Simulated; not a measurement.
# Cr2O8V2, r2SCAN: a self-consistent calculation at fixed positions

Program: an electronic-structure code (development build), plane waves with its own PAW datasets. The cell is strained, with displaced atoms. It was generated, and needn't be a real material.

## Input

Lengths are in Å, energies in eV and positions fractional. Keys for the starting density, mixing and convergence are left out.

```yaml
crystal:
  lattice:
    - [2.72933166, 4.02912526, -0.00115503]
    - [2.73043129, -4.02987121, -0.00027253]
    - [0.00153242, 0.00064263, -5.86174808]
  atoms:
    - { symbol: Cr, position: [0.99734262, 0.99593573, 0.01550195] }
    - { symbol: Cr, position: [0.97824756, 0.97719344, 0.50074899] }
    - { symbol: O, position: [0.25313675, 0.74846323, 0.97621379] }
    - { symbol: O, position: [0.76443904, 0.25150902, 0.47368099] }
    - { symbol: O, position: [0.77990216, 0.24768294, 0.02184144] }
    - { symbol: O, position: [0.22198729, 0.77918663, 0.52026992] }
    - { symbol: O, position: [0.75379307, 0.77980996, 0.73548702] }
    - { symbol: O, position: [0.26594358, 0.22259026, 0.26760973] }
    - { symbol: O, position: [0.78524997, 0.7552115, 0.24705587] }
    - { symbol: O, position: [0.22043839, 0.27975118, 0.75924375] }
    - { symbol: V, position: [0.36694573, 0.6476863, 0.75391256] }
    - { symbol: V, position: [0.63635812, 0.36187591, 0.25889751] }
kpoints:
  mp_grid: { grid: [4, 4, 3], shift: [0.0, 0.0, 0.0] }
magnetization:
  spin_polarized: false
scf:
  occupations: { method: fermi_dirac, width: 0.0586 }
  lower_state_search: "off"
hamiltonian:
  pseudopotentials: { kind: paw }
  xc: r2scan
basis:
  ecutwfc: 500
```

## Result

- Free energy: -17151.6975 eV per cell, -1429.3081 eV per atom (its zero depends on the PAW datasets)
- Energy extrapolated to zero smearing: -17151.6239 eV per cell
- Valence electrons: 102
- k-points at the start of the run: 26
- Spin: not polarised

Electrons near each atom are the smooth valence density's integral over a sphere (radii in Å: Cr 1.40, O 0.95, V 1.40). The spheres may overlap, only waves up to 11 Å⁻¹ are summed, and the values aren't ionic charges.

| Atom | Electrons |
|---|---|
| Cr 1 | 14.16 |
| Cr 2 | 14.77 |
| O 3 | 5.87 |
| O 4 | 5.86 |
| O 5 | 5.74 |
| O 6 | 5.78 |
| O 7 | 5.86 |
| O 8 | 5.85 |
| O 9 | 5.88 |
| O 10 | 5.83 |
| V 11 | 15.29 |
| V 12 | 15.16 |

Long-wave Fourier components of the smooth valence density, as its integral over the cell times exp(-iG·r), in electrons:

| h k l | d, Å | Re | Im |
|---|---|---|---|
| 0 0 1 | 5.862 | -1.09 | -1.25 |
| 0 1 0 | 4.521 | 11.8 | 2.22 |
| 1 0 0 | 4.520 | 13.0 | 1.80 |
| 1 -1 0 | 4.029 | 17.7 | -0.08 |
| 0 1 1 | 3.580 | -17.7 | -2.18 |
| 1 0 1 | 3.580 | 16.2 | -2.71 |
| 0 1 -1 | 3.579 | 16.1 | 0.71 |
| 1 0 -1 | 3.578 | -16.4 | -1.14 |
| 1 -1 1 | 3.321 | -22.2 | 2.02 |
| 1 -1 -1 | 3.320 | 20.5 | 4.48 |
| 0 0 2 | 2.931 | 1.33 | 0.40 |
| 1 1 0 | 2.730 | 32.2 | 2.68 |
| 1 1 1 | 2.475 | 0.98 | -3.15 |
| 1 1 -1 | 2.474 | 0.04 | -1.32 |

This state isn't known to be the ground state.
